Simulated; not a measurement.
# Nd2Sb4Cu2, a composed functional: a self-consistent calculation at fixed positions

Program: an electronic-structure code (development build), plane waves with its own PAW datasets. The cell is disordered. It was generated, and needn't be a real material.

## Input

Lengths are in Å, energies in eV and positions fractional. Keys for the starting density, mixing and convergence are left out.

```yaml
crystal:
  lattice:
    - [6.961452, -0.359452, -0.700794]
    - [-0.356983, 5.857282, -0.065995]
    - [0.842896, -0.819536, 5.131674]
  atoms:
    - { symbol: Nd, position: [0.33468, 0.079399, 0.673057] }
    - { symbol: Nd, position: [0.998255, 0.742506, 0.011539] }
    - { symbol: Sb, position: [0.759464, 0.862075, 0.52997] }
    - { symbol: Sb, position: [0.806861, 0.318634, 0.421025] }
    - { symbol: Sb, position: [0.907538, 0.216267, 0.891915] }
    - { symbol: Sb, position: [0.329752, 0.488492, 0.193237] }
    - { symbol: Cu, position: [0.557094, 0.960209, 0.136503] }
    - { symbol: Cu, position: [0.457822, 0.595697, 0.702524] }
kpoints:
  mp_grid: { grid: [3, 3, 4], shift: [0.0, 0.0, 0.0] }
magnetization:
  spin_polarized: false
scf:
  occupations: { method: cold, width: 0.2587 }
  lower_state_search: standard
hamiltonian:
  pseudopotentials: { kind: paw }
  xc: { exchange: r2scan, correlation: pbesol }
basis:
  ecutwfc: 500
```

## Result

- Free energy: -54011.1681 eV per cell, -6751.3960 eV per atom (its zero depends on the PAW datasets)
- Energy extrapolated to zero smearing: -54011.0733 eV per cell
- Valence electrons: 126
- k-points at the start of the run: 19
- Spin: not polarised

Electrons near each atom are the smooth valence density's integral over a sphere (radii in Å: Nd 1.40, Sb 1.40, Cu 1.40). The spheres may overlap, only waves up to 11 Å⁻¹ are summed, and the values aren't ionic charges.

| Atom | Electrons |
|---|---|
| Nd 1 | 11.52 |
| Nd 2 | 11.58 |
| Sb 3 | 13.31 |
| Sb 4 | 13.17 |
| Sb 5 | 13.37 |
| Sb 6 | 13.05 |
| Cu 7 | 18.30 |
| Cu 8 | 18.37 |

Long-wave Fourier components of the smooth valence density, as its integral over the cell times exp(-iG·r), in electrons:

| h k l | d, Å | Re | Im |
|---|---|---|---|
| 1 0 0 | 6.954 | -18.2 | 13.0 |
| 0 1 0 | 5.748 | 4.42 | 4.79 |
| 0 0 1 | 5.176 | 2.90 | 4.50 |
| 1 -1 0 | 4.665 | -3.76 | 30.0 |
| 1 0 1 | 4.258 | 12.6 | -9.22 |
| 1 1 0 | 4.227 | 3.19 | 3.00 |
| 0 1 -1 | 4.219 | 6.82 | 5.10 |
| 1 0 -1 | 4.054 | 1.69 | -10.8 |
| 1 -1 1 | 3.807 | -9.13 | 21.6 |
| 0 1 1 | 3.557 | 3.69 | -1.58 |
| 2 0 0 | 3.477 | 10.4 | 29.8 |
| 1 1 -1 | 3.436 | -22.3 | -6.64 |
| 1 -1 -1 | 3.202 | -12.8 | -14.4 |
| 1 1 1 | 3.133 | 13.2 | 24.0 |

This state isn't known to be the ground state.
